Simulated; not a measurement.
# Fe2H4O4, LDA: a self-consistent calculation at fixed positions

Program: an electronic-structure code (development build), plane waves with its own PAW datasets. The cell is a known structure type with other elements put in, at an estimated volume. It was generated, and needn't be a real material.

## Input

Lengths are in Å, energies in eV and positions fractional. Keys for the starting density, mixing and convergence are left out.

```yaml
crystal:
  lattice:
    - [-0.08274763, 0.0, 3.11820072]
    - [5.19028154, 0.0, 0.0]
    - [2.55376645, 4.68399041, 1.55909986]
  atoms:
    - { symbol: Fe, position: [0.84746, 0.84746, 0.30508], spin: 4.0 }
    - { symbol: Fe, position: [0.15254, 0.15254, 0.69492], spin: 4.0 }
    - { symbol: H, position: [0.162532, 0.675914, 0.67609] }
    - { symbol: H, position: [0.838622, 0.352004, 0.32391] }
    - { symbol: H, position: [0.832, 0.5, 0.0] }
    - { symbol: O, position: [0.489, 0.115, 0.0] }
    - { symbol: O, position: [0.2154, 0.5994, 0.5592] }
    - { symbol: O, position: [0.7746, 0.1586, 0.4408] }
    - { symbol: H, position: [0.25, 0.666, 0.0] }
    - { symbol: O, position: [0.942, 0.687, 0.0] }
kpoints:
  mp_grid: { grid: [6, 4, 4], shift: [0.5, 0.0, 0.5] }
magnetization:
  spin_polarized: true
scf:
  occupations: { method: fermi_dirac }
hamiltonian:
  pseudopotentials: { kind: paw }
  xc: lda
basis:
  ecutwfc: 420
```

## Result

- Free energy: -11119.3635 eV per cell, -1111.9363 eV per atom (its zero depends on the PAW datasets)
- Energy extrapolated to zero smearing: -11119.2268 eV per cell
- Valence electrons: 60
- k-points at the start of the run: 48
- Spin: collinear
- Total spin moment of the cell: about 0.0 μB

Electrons near each atom are the smooth valence density's integral over a sphere (radii in Å: Fe 1.40, H 0.66, O 0.95). The spheres may overlap, only waves up to 11 Å⁻¹ are summed, and the values aren't ionic charges. The spin moments are the program's own, from other spheres that don't overlap.

| Atom | Electrons | Spin moment, μB |
|---|---|---|
| Fe 1 | 15.62 | 3.13 |
| Fe 2 | 15.62 | -3.13 |
| H 3 | 1.31 | 0.00 |
| H 4 | 1.31 | 0.00 |
| H 5 | 0.91 | 0.00 |
| O 6 | 5.54 | 0.00 |
| O 7 | 5.94 | 0.02 |
| O 8 | 5.94 | -0.02 |
| H 9 | 1.03 | 0.00 |
| O 10 | 5.99 | 0.00 |

Long-wave Fourier components of the smooth valence density, as its integral over the cell times exp(-iG·r), in electrons:

| h k l | d, Å | Re | Im |
|---|---|---|---|
| 0 0 1 | 4.684 | -7.78 | 0.00 |
| 0 1 0 | 4.539 | 14.3 | 0.49 |
| 0 1 1 | 4.539 | 14.3 | 0.49 |
| 1 0 0 | 2.959 | 15.1 | 1.24 |
| 1 0 1 | 2.959 | 15.1 | 1.24 |
| 1 -1 0 | 2.704 | 10.5 | -1.85 |
| 0 1 -1 | 2.675 | -15.5 | 4.42 |
| 0 1 2 | 2.675 | -15.5 | 4.42 |
| 1 1 1 | 2.642 | 8.46 | -0.40 |
| 0 2 1 | 2.594 | 20.0 | 0.85 |
| 1 -1 1 | 2.342 | -4.31 | -10.9 |
| 1 -1 -1 | 2.342 | -4.31 | -10.9 |
| 0 0 2 | 2.342 | -1.98 | 0.00 |
| 1 1 0 | 2.301 | -6.61 | 9.39 |

This state isn't known to be the ground state.
